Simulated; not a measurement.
# PdCl4K2, a composed functional: a self-consistent calculation at fixed positions

Program: an electronic-structure code (development build), plane waves with its own PAW datasets. The cell is strained, with displaced atoms. It was generated, and needn't be a real material.

## Input

Lengths are in Å, energies in eV and positions fractional. Keys for the starting density, mixing and convergence are left out.

```yaml
crystal:
  lattice:
    - [7.005566, -0.090358, -0.143627]
    - [-0.090358, 7.046469, 0.06072]
    - [-0.083528, 0.035312, 4.129583]
  atoms:
    - { symbol: Pd, position: [0.988712, 0.032362, 0.021479] }
    - { symbol: Cl, position: [0.213039, 0.234957, 0.972778] }
    - { symbol: Cl, position: [0.73646, 0.232604, 0.053808] }
    - { symbol: Cl, position: [0.748059, 0.799913, 0.003102] }
    - { symbol: Cl, position: [0.239934, 0.73007, 0.076818] }
    - { symbol: K, position: [0.481596, 0.017561, 0.450562] }
    - { symbol: K, position: [0.979194, 0.525048, 0.4806] }
kpoints:
  mp_grid: { grid: [3, 3, 4], shift: [0.5, 0.0, 0.0] }
magnetization:
  spin_polarized: false
scf:
  occupations: { method: fermi_dirac }
  lower_state_search: "off"
hamiltonian:
  pseudopotentials: { kind: paw }
  xc:
    exchange: { pbe: { weight: 1.0, kappa: 0.483, mu: 0.2093 } }
    correlation: { pbe: { weight: 1.0, beta: 0.0404 } }
basis:
  ecutwfc: 420
```

## Result

- Free energy: -14356.0887 eV per cell, -2050.8698 eV per atom (its zero depends on the PAW datasets)
- Energy extrapolated to zero smearing: -14356.0868 eV per cell
- Valence electrons: 64
- k-points at the start of the run: 19
- Spin: not polarised

Electrons near each atom are the smooth valence density's integral over a sphere (radii in Å: Pd 1.40, Cl 1.28, K 1.40). The spheres may overlap, only waves up to 11 Å⁻¹ are summed, and the values aren't ionic charges.

| Atom | Electrons |
|---|---|
| Pd 1 | 17.44 |
| Cl 2 | 6.37 |
| Cl 3 | 6.23 |
| Cl 4 | 6.23 |
| Cl 5 | 6.14 |
| K 6 | 7.85 |
| K 7 | 7.83 |

Long-wave Fourier components of the smooth valence density, as its integral over the cell times exp(-iG·r), in electrons:

| h k l | d, Å | Re | Im |
|---|---|---|---|
| 0 1 0 | 7.044 | 18.5 | -3.14 |
| 1 0 0 | 7.000 | 17.6 | 1.39 |
| 1 -1 0 | 5.029 | 0.69 | 3.60 |
| 1 1 0 | 4.904 | 1.41 | 0.11 |
| 0 0 1 | 4.127 | 20.2 | -7.78 |
| 1 0 -1 | 3.619 | 13.3 | 1.74 |
| 0 1 1 | 3.586 | 15.5 | -5.89 |
| 0 1 -1 | 3.535 | 13.4 | -0.58 |
| 0 2 0 | 3.522 | 6.93 | -8.49 |
| 2 0 0 | 3.500 | 7.36 | 1.36 |
| 1 0 1 | 3.494 | 13.4 | 0.66 |
| 1 -1 -1 | 3.256 | 22.2 | 3.68 |
| 1 1 -1 | 3.184 | 21.2 | 2.36 |
| 1 -2 0 | 3.179 | 12.8 | 6.87 |

This state isn't known to be the ground state.
